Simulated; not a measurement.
# K2NaF6Mo, a composed functional: a self-consistent calculation at fixed positions

Program: an electronic-structure code (development build), plane waves with its own PAW datasets. The cell is a slab in vacuum. It was generated, and needn't be a real material.

## Input

Lengths are in Å, energies in eV and positions fractional. Keys for the starting density, mixing and convergence are left out.

```yaml
crystal:
  lattice:
    - [6.187812, 0.0, 0.0]
    - [3.038084, -5.371096, 0.0]
    - [0.0, 0.0, 16.95842]
  atoms:
    - { symbol: K, position: [0.452778, 0.45918, 0.189334] }
    - { symbol: K, position: [0.802932, 0.785985, 0.033892] }
    - { symbol: Na, position: [0.783313, 0.817385, 0.260539] }
    - { symbol: F, position: [0.464707, 0.962566, 0.176581] }
    - { symbol: F, position: [0.986155, 0.468775, 0.176471] }
    - { symbol: F, position: [0.802161, 0.277099, 0.037983] }
    - { symbol: F, position: [0.300034, 0.784076, 0.03329] }
    - { symbol: F, position: [0.276364, 0.283846, 0.042269] }
    - { symbol: F, position: [0.976352, 0.993323, 0.188278] }
    - { symbol: Mo, position: [0.118867, 0.140856, 0.115217] }
kpoints:
  mp_grid: { grid: [4, 4, 1], shift: [0.5, 0.0, 0.0] }
magnetization:
  spin_polarized: false
scf:
  occupations: { method: fermi_dirac }
  lower_state_search: "off"
hamiltonian:
  pseudopotentials: { kind: paw }
  xc:
    exchange: { pbe: { weight: 1.0, kappa: 0.678, mu: 0.2163 } }
    correlation: lyp
basis:
  ecutwfc: 420
```

## Result

- Free energy: -14365.8794 eV per cell, -1436.5879 eV per atom (its zero depends on the PAW datasets)
- Energy extrapolated to zero smearing: -14365.6654 eV per cell
- Valence electrons: 83
- k-points at the start of the run: 8
- Spin: not polarised

Electrons near each atom are the smooth valence density's integral over a sphere (radii in Å: K 1.40, Na 1.40, F 0.96, Mo 1.40). The spheres may overlap, only waves up to 11 Å⁻¹ are summed, and the values aren't ionic charges.

| Atom | Electrons |
|---|---|
| K 1 | 7.77 |
| K 2 | 7.76 |
| Na 3 | 8.27 |
| F 4 | 6.67 |
| F 5 | 6.69 |
| F 6 | 6.62 |
| F 7 | 6.59 |
| F 8 | 6.65 |
| F 9 | 6.71 |
| Mo 10 | 12.51 |

Long-wave Fourier components of the smooth valence density, as the integral over the cell of the density times exp(-iG·r), in electrons:

| h k l | d, Å | Re | Im |
|---|---|---|---|
| 0 0 1 | 16.958 | 50.8 | -51.6 |
| 0 0 2 | 8.479 | 0.05 | -45.6 |
| 0 0 3 | 5.653 | -9.65 | -10.8 |
| 1 0 0 | 5.386 | 10.8 | -1.78 |
| 0 1 0 | 5.371 | 10.3 | -2.28 |
| 1 1 0 | 5.338 | -7.24 | -6.54 |
| 1 0 1 | 5.133 | 7.84 | -13.8 |
| 1 0 -1 | 5.133 | 6.23 | 0.36 |
| 0 1 1 | 5.120 | 5.22 | -14.2 |
| 0 1 -1 | 5.120 | 5.34 | 0.80 |
| 1 1 1 | 5.091 | -3.52 | -2.51 |
| 1 1 -1 | 5.091 | 1.05 | -15.5 |
| 1 0 2 | 4.546 | -9.05 | -14.8 |
| 1 0 -2 | 4.546 | 9.76 | 0.94 |

This state isn't known to be the ground state.
